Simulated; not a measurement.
# Ba2Ag4S4, LDA: a self-consistent calculation at fixed positions

Program: an electronic-structure code (development build), plane waves with its own PAW datasets. The cell is a slab in vacuum. It was generated, and needn't be a real material.

## Input

Lengths are in Å, energies in eV and positions fractional. Keys for the starting density, mixing and convergence are left out.

```yaml
crystal:
  lattice:
    - [7.316598, 0.0, 0.0]
    - [0.104694, -4.401799, 0.0]
    - [0.0, 0.0, 23.64047407]
  atoms:
    - { symbol: Ba, position: [0.01415, 0.672827, 0.47331283] }
    - { symbol: Ba, position: [0.059746, 0.130969, 0.64044714] }
    - { symbol: Ag, position: [0.609002, 0.570114, 0.36301547] }
    - { symbol: Ag, position: [0.647891, 0.147497, 0.51992325] }
    - { symbol: Ag, position: [0.416929, 0.102028, 0.41843512] }
    - { symbol: Ag, position: [0.406276, 0.577042, 0.59815431] }
    - { symbol: S, position: [0.208864, 0.503654, 0.35955286] }
    - { symbol: S, position: [0.242717, 0.14882, 0.52989029] }
    - { symbol: S, position: [0.756727, 0.112739, 0.41546789] }
    - { symbol: S, position: [0.76915, 0.625382, 0.57549081] }
kpoints:
  mp_grid: { grid: [3, 4, 1], shift: [0.0, 0.0, 0.0] }
magnetization:
  spin_polarized: false
scf:
  occupations: { method: fermi_dirac, width: 0.0179 }
  lower_state_search: "off"
hamiltonian:
  pseudopotentials: { kind: paw }
  xc: lda
efield:
  axis: 3
  dipole_correction: true
basis:
  ecutwfc: 420
```

## Result

- Free energy: -44871.9712 eV per cell, -4487.1971 eV per atom (its zero depends on the PAW datasets)
- Energy extrapolated to zero smearing: -44871.9708 eV per cell
- Valence electrons: 120
- k-points at the start of the run: 7
- Spin: not polarised

Electrons near each atom are the smooth valence density's integral over a sphere (radii in Å: Ba 1.40, Ag 1.40, S 1.32). The spheres may overlap, only waves up to 11 Å⁻¹ are summed, and the values aren't ionic charges.

| Atom | Electrons |
|---|---|
| Ba 1 | 7.39 |
| Ba 2 | 7.33 |
| Ag 3 | 17.85 |
| Ag 4 | 17.95 |
| Ag 5 | 17.96 |
| Ag 6 | 17.87 |
| S 7 | 4.96 |
| S 8 | 5.19 |
| S 9 | 5.23 |
| S 10 | 5.18 |

Long-wave Fourier components of the smooth valence density, as its integral over the cell times exp(-iG·r), in electrons:

| h k l | d, Å | Re | Im |
|---|---|---|---|
| 0 0 1 | 23.640 | -98.7 | -8.24 |
| 0 0 2 | 11.820 | 48.1 | 9.84 |
| 0 0 3 | 7.880 | 2.33 | -3.13 |
| 1 0 0 | 7.314 | -36.2 | 3.10 |
| 1 0 1 | 6.988 | 37.3 | 7.40 |
| 1 0 -1 | 6.988 | 22.7 | -15.1 |
| 1 0 2 | 6.220 | -22.8 | -7.44 |
| 1 0 -2 | 6.220 | -5.39 | 18.8 |
| 0 0 4 | 5.910 | -28.6 | -7.31 |
| 1 0 3 | 5.361 | -1.97 | -3.97 |
| 1 0 -3 | 5.361 | -7.29 | -12.1 |
| 0 0 5 | 4.728 | 26.2 | 14.3 |
| 1 0 4 | 4.597 | 25.7 | 19.6 |
| 1 0 -4 | 4.597 | 10.8 | 1.78 |

This state isn't known to be the ground state.
